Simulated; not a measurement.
# SmO6ReBa2, PBE: a self-consistent calculation at fixed positions

Program: an electronic-structure code (development build), plane waves with its own PAW datasets. The cell is a known structure type with other elements put in, then strained and with its atoms displaced. It was generated, and needn't be a real material.

## Input

Lengths are in Å, energies in eV and positions fractional. Keys for the starting density, mixing and convergence are left out.

```yaml
crystal:
  lattice:
    - [0.003261, 5.946989, -0.004785]
    - [5.945678, 0.003261, 0.001927]
    - [2.973102, 2.97852, -4.221404]
  atoms:
    - { symbol: Sm, position: [0.479594, 0.492389, 0.029017], spin: 5.0 }
    - { symbol: O, position: [0.199415, 0.154081, 0.586364], spin: 0.0 }
    - { symbol: O, position: [0.77503, 0.727819, 0.472136], spin: 0.0 }
    - { symbol: Re, position: [0.037279, 0.011004, 0.970188], spin: 2.0 }
    - { symbol: Ba, position: [0.718563, 0.262412, 0.514588], spin: 0.0 }
    - { symbol: Ba, position: [0.270866, 0.740911, 0.446108], spin: 0.0 }
    - { symbol: O, position: [0.237591, 0.21716, 0.025442], spin: 0.0 }
    - { symbol: O, position: [0.230473, 0.722173, 0.001936], spin: 0.0 }
    - { symbol: O, position: [0.745888, 0.771329, 0.02171], spin: 0.0 }
    - { symbol: O, position: [0.779848, 0.216462, 0.957256], spin: 0.0 }
kpoints:
  mp_grid: { grid: [4, 4, 4], shift: [0.0, 0.0, 0.5] }
magnetization:
  spin_polarized: true
scf:
  occupations: { method: fermi_dirac }
hamiltonian:
  pseudopotentials: { kind: paw }
  xc: pbe
basis:
  ecutwfc: 420
```

## Result

- Free energy: -34424.0501 eV per cell, -3442.4050 eV per atom (its zero depends on the PAW datasets)
- Energy extrapolated to zero smearing: -34423.9321 eV per cell
- Valence electrons: 87
- k-points at the start of the run: 32
- Spin: collinear
- Total spin moment of the cell: about 6.6 μB

Electrons near each atom are the smooth valence density's integral over a sphere (radii in Å: Sm 1.40, O 0.95, Re 1.40, Ba 1.40). The spheres may overlap, only waves up to 11 Å⁻¹ are summed, and the values aren't ionic charges. The spin moments are the program's own, from other spheres that don't overlap.

| Atom | Electrons | Spin moment, μB |
|---|---|---|
| Sm 1 | 14.15 | 4.92 |
| O 2 | 5.96 | 0.03 |
| O 3 | 5.64 | 0.00 |
| Re 4 | 14.85 | 0.38 |
| Ba 5 | 7.40 | 0.01 |
| Ba 6 | 7.41 | 0.01 |
| O 7 | 5.73 | 0.03 |
| O 8 | 5.76 | 0.01 |
| O 9 | 5.70 | -0.01 |
| O 10 | 5.68 | 0.04 |

Long-wave Fourier components of the smooth valence density, as its integral over the cell times exp(-iG·r), in electrons:

| h k l | d, Å | Re | Im |
|---|---|---|---|
| 1 0 1 | 4.865 | 0.15 | -0.18 |
| 0 1 0 | 4.862 | 2.64 | -0.17 |
| 0 1 1 | 4.859 | 7.48 | 3.87 |
| 1 0 0 | 4.858 | 1.43 | -3.89 |
| 0 0 1 | 4.220 | 22.0 | 0.12 |
| 1 1 1 | 4.207 | 20.8 | 3.49 |
| 1 -1 0 | 4.202 | 21.3 | -1.83 |
| 1 1 2 | 2.980 | 13.5 | 5.35 |
| 1 -1 1 | 2.980 | 15.7 | 3.95 |
| 1 1 0 | 2.978 | 15.6 | -3.56 |
| 1 -1 -1 | 2.975 | 14.3 | 4.40 |
| 2 0 1 | 2.974 | 13.9 | -0.69 |
| 0 2 1 | 2.973 | 14.2 | 1.30 |
| 1 0 2 | 2.545 | -3.77 | 3.96 |

This state isn't known to be the ground state. An open f shell has many self-consistent states, and a run often ends in a higher one.
